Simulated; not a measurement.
# Ru3Zr3B3, r2SCAN: a self-consistent calculation at fixed positions

Program: an electronic-structure code (development build), plane waves with its own PAW datasets. The cell is a known structure type with other elements put in, at an estimated volume. It was generated, and needn't be a real material.

## Input

Lengths are in Å, energies in eV and positions fractional. Keys for the starting density, mixing and convergence are left out.

```yaml
crystal:
  lattice:
    - [3.145969, 5.448978, 0.0]
    - [-3.145969, 5.448978, 0.0]
    - [0.0, 0.0, 3.456434]
  atoms:
    - { symbol: Ru, position: [0.248, 0.752, 0.0] }
    - { symbol: Ru, position: [0.752, 0.0, 0.0] }
    - { symbol: Ru, position: [0.0, 0.248, 0.0] }
    - { symbol: Zr, position: [0.58, 0.42, 0.5] }
    - { symbol: Zr, position: [0.42, 0.0, 0.5] }
    - { symbol: Zr, position: [0.0, 0.58, 0.5] }
    - { symbol: B, position: [0.0, 0.0, 0.5] }
    - { symbol: B, position: [0.3333, 0.3334, 0.0] }
    - { symbol: B, position: [0.6667, 0.6666, 0.0] }
kpoints:
  mp_grid: { grid: [4, 4, 5], shift: [0.0, 0.0, 0.0] }
magnetization:
  spin_polarized: false
scf:
  occupations: { method: fermi_dirac }
  lower_state_search: "off"
hamiltonian:
  pseudopotentials: { kind: paw }
  xc: r2scan
basis:
  ecutwfc: 500
```

## Result

- Free energy: -30732.9594 eV per cell, -3414.7733 eV per atom (its zero depends on the PAW datasets)
- Energy extrapolated to zero smearing: -30732.8918 eV per cell
- Valence electrons: 93
- k-points at the start of the run: 21
- Spin: not polarised

Electrons near each atom are the smooth valence density's integral over a sphere (radii in Å: Ru 1.40, Zr 1.40, B 1.15). The spheres may overlap, only waves up to 11 Å⁻¹ are summed, and the values aren't ionic charges.

| Atom | Electrons |
|---|---|
| Ru 1 | 15.50 |
| Ru 2 | 15.50 |
| Ru 3 | 15.50 |
| Zr 4 | 10.25 |
| Zr 5 | 10.25 |
| Zr 6 | 10.25 |
| B 7 | 2.88 |
| B 8 | 2.86 |
| B 9 | 2.86 |

Long-wave Fourier components of the smooth valence density, as its integral over the cell times exp(-iG·r), in electrons:

| h k l | d, Å | Re | Im |
|---|---|---|---|
| 0 1 0 | 5.449 | 6.75 | 0.00 |
| 1 1 0 | 5.449 | 6.76 | 0.00 |
| 1 0 0 | 5.449 | 6.76 | 0.00 |
| 0 0 1 | 3.456 | 13.7 | 0.00 |
| 1 2 0 | 3.146 | -12.9 | 8.61 |
| 1 -1 0 | 3.146 | -12.9 | 8.61 |
| 2 1 0 | 3.146 | -12.9 | -8.61 |
| 0 1 1 | 2.919 | 11.3 | 0.00 |
| 0 1 -1 | 2.919 | 11.3 | 0.00 |
| 1 1 1 | 2.919 | 11.3 | 0.00 |
| 1 1 -1 | 2.919 | 11.3 | 0.00 |
| 1 0 1 | 2.919 | 11.3 | 0.00 |
| 1 0 -1 | 2.919 | 11.3 | 0.00 |
| 0 2 0 | 2.724 | 2.01 | 0.00 |

This state isn't known to be the ground state.
